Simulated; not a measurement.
# Hf4As4, PBE: a self-consistent calculation at fixed positions

Program: an electronic-structure code (development build), plane waves with its own PAW datasets. The cell is a known structure type with other elements put in, at an estimated volume. It was generated, and needn't be a real material.

## Input

Lengths are in Å, energies in eV and positions fractional. Keys for the starting density, mixing and convergence are left out.

```yaml
crystal:
  lattice:
    - [1.947367, 3.372937, 0.0]
    - [-1.947367, 3.372937, 0.0]
    - [0.0, 0.0, 13.173904]
  atoms:
    - { symbol: Hf, position: [0.33333, 0.33334, 0.117] }
    - { symbol: Hf, position: [0.66666, 0.66667, 0.617] }
    - { symbol: Hf, position: [0.33333, 0.33334, 0.383] }
    - { symbol: Hf, position: [0.66667, 0.66667, 0.883] }
    - { symbol: As, position: [0.0, 0.0, 0.0] }
    - { symbol: As, position: [0.0, 0.0, 0.5] }
    - { symbol: As, position: [0.66667, 0.66666, 0.25] }
    - { symbol: As, position: [0.33334, 0.33333, 0.75] }
kpoints:
  mp_grid: { grid: [5, 5, 2], shift: [0.0, 0.0, 0.5] }
magnetization:
  spin_polarized: false
scf:
  occupations: { method: fermi_dirac }
  lower_state_search: "off"
hamiltonian:
  pseudopotentials: { kind: paw }
  xc: pbe
basis:
  ecutwfc: 420
```

## Result

- Free energy: -82317.5976 eV per cell, -10289.6997 eV per atom (its zero depends on the PAW datasets)
- Energy extrapolated to zero smearing: -82317.5533 eV per cell
- Valence electrons: 164
- k-points at the start of the run: 5
- Spin: not polarised

Electrons near each atom are the smooth valence density's integral over a sphere (radii in Å: Hf 1.40, As 1.40). The spheres may overlap, only waves up to 11 Å⁻¹ are summed, and the values aren't ionic charges.

| Atom | Electrons |
|---|---|
| Hf 1 | 23.85 |
| Hf 2 | 23.85 |
| Hf 3 | 23.85 |
| Hf 4 | 23.85 |
| As 5 | 14.43 |
| As 6 | 14.43 |
| As 7 | 14.20 |
| As 8 | 14.20 |

Long-wave Fourier components of the smooth valence density, as its integral over the cell times exp(-iG·r), in electrons:

| h k l | d, Å | Re | Im |
|---|---|---|---|
| 0 0 2 | 6.587 | 9.38 | 0.00 |
| 0 1 0 | 3.373 | -26.3 | 0.00 |
| 1 0 0 | 3.373 | -26.3 | 0.00 |
| 1 1 0 | 3.373 | -26.3 | 0.00 |
| 0 0 4 | 3.293 | -29.0 | 0.00 |
| 0 1 1 | 3.268 | -24.0 | 0.00 |
| 0 1 -1 | 3.268 | 24.0 | 0.00 |
| 1 0 1 | 3.268 | -24.0 | 0.00 |
| 1 0 -1 | 3.268 | 24.0 | 0.00 |
| 1 1 1 | 3.268 | 24.0 | 0.00 |
| 1 1 -1 | 3.268 | -24.0 | 0.00 |
| 0 1 2 | 3.002 | 26.7 | 0.00 |
| 0 1 -2 | 3.002 | 26.7 | 0.00 |
| 1 0 2 | 3.002 | 26.7 | 0.00 |

This state isn't known to be the ground state.
